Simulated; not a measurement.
# Sr2MoNiO6, PBE +U: a self-consistent calculation at fixed positions

Program: an electronic-structure code (development build), plane waves with its own PAW datasets. The cell is a known structure type with other elements put in, then strained and with its atoms displaced. It was generated, and needn't be a real material.

## Input

Lengths are in Å, energies in eV and positions fractional. Keys for the starting density, mixing and convergence are left out.

```yaml
crystal:
  lattice:
    - [-0.019885, 5.555578, -0.013838]
    - [5.563299, -0.019885, -0.014127]
    - [2.78173, 2.777664, -3.941532]
  atoms:
    - { symbol: Sr, position: [0.759657, 0.268947, 0.485746] }
    - { symbol: Sr, position: [0.248538, 0.744354, 0.507259] }
    - { symbol: Mo, position: [0.501217, 0.499829, 0.989732] }
    - { symbol: Ni, position: [0.005435, 0.997526, 0.990719] }
    - { symbol: O, position: [0.233536, 0.23654, 0.53099] }
    - { symbol: O, position: [0.755353, 0.765813, 0.478363] }
    - { symbol: O, position: [0.250111, 0.258114, 0.992062] }
    - { symbol: O, position: [0.248816, 0.751009, 0.005867] }
    - { symbol: O, position: [0.748637, 0.746323, 0.006723] }
    - { symbol: O, position: [0.74332, 0.243533, 0.004158] }
kpoints:
  mp_grid: { grid: [4, 4, 5], shift: [0.0, 0.0, 0.5] }
magnetization:
  spin_polarized: true
scf:
  occupations: { method: fermi_dirac, width: 0.0281 }
hamiltonian:
  pseudopotentials: { kind: paw }
  xc: pbe
  hubbard:
    projectors: all-electron-ortho-atomic
    sites:
      - { species: Mo, l: d, u_eff: 2.9 }
      - { species: Ni, l: d, u_eff: 5.89 }
      - { species: O, l: p, u_eff: 0.0 }
    v: [{ species: [Mo, O], l: [d, p], v: 1.55, r_cut: 2.306 }]
basis:
  ecutwfc: 420
```

## Result

- Free energy: -21293.1796 eV per cell, -2129.3180 eV per atom (its zero depends on the PAW datasets)
- Energy extrapolated to zero smearing: -21293.1796 eV per cell
- Valence electrons: 88
- k-points at the start of the run: 42
- Spin: collinear
- Total spin moment of the cell: about -2.0 μB

Electrons near each atom are the smooth valence density's integral over a sphere (radii in Å: Sr 1.40, Mo 1.40, Ni 1.38, O 0.95). The spheres may overlap, only waves up to 11 Å⁻¹ are summed, and the values aren't ionic charges. The spin moments are the program's own, from other spheres that don't overlap.

| Atom | Electrons | Spin moment, μB |
|---|---|---|
| Sr 1 | 8.04 | 0.00 |
| Sr 2 | 8.03 | 0.00 |
| Mo 3 | 13.18 | -0.06 |
| Ni 4 | 18.62 | -1.61 |
| O 5 | 5.72 | -0.03 |
| O 6 | 5.70 | -0.03 |
| O 7 | 5.72 | -0.03 |
| O 8 | 5.71 | -0.03 |
| O 9 | 5.71 | -0.04 |
| O 10 | 5.70 | -0.03 |

Long-wave Fourier components of the smooth valence density, as its integral over the cell times exp(-iG·r), in electrons:

| h k l | d, Å | Re | Im |
|---|---|---|---|
| 0 1 1 | 4.551 | 6.61 | 0.52 |
| 1 0 1 | 4.546 | 7.00 | -0.14 |
| 0 1 0 | 4.529 | 5.10 | 0.28 |
| 1 0 0 | 4.525 | 6.27 | -0.46 |
| 1 -1 0 | 3.945 | 22.4 | -0.48 |
| 0 0 1 | 3.928 | 22.5 | 1.22 |
| 1 1 1 | 3.917 | 22.4 | 1.84 |
| 1 -1 -1 | 2.784 | 19.7 | -2.80 |
| 1 1 2 | 2.783 | 19.7 | 2.04 |
| 1 -1 1 | 2.783 | 19.8 | 1.10 |
| 0 2 1 | 2.782 | 19.6 | 0.91 |
| 2 0 1 | 2.778 | 19.7 | 0.05 |
| 1 1 0 | 2.764 | 19.6 | -0.64 |
| 1 -2 -1 | 2.379 | 5.73 | -1.02 |

This state isn't known to be the ground state.
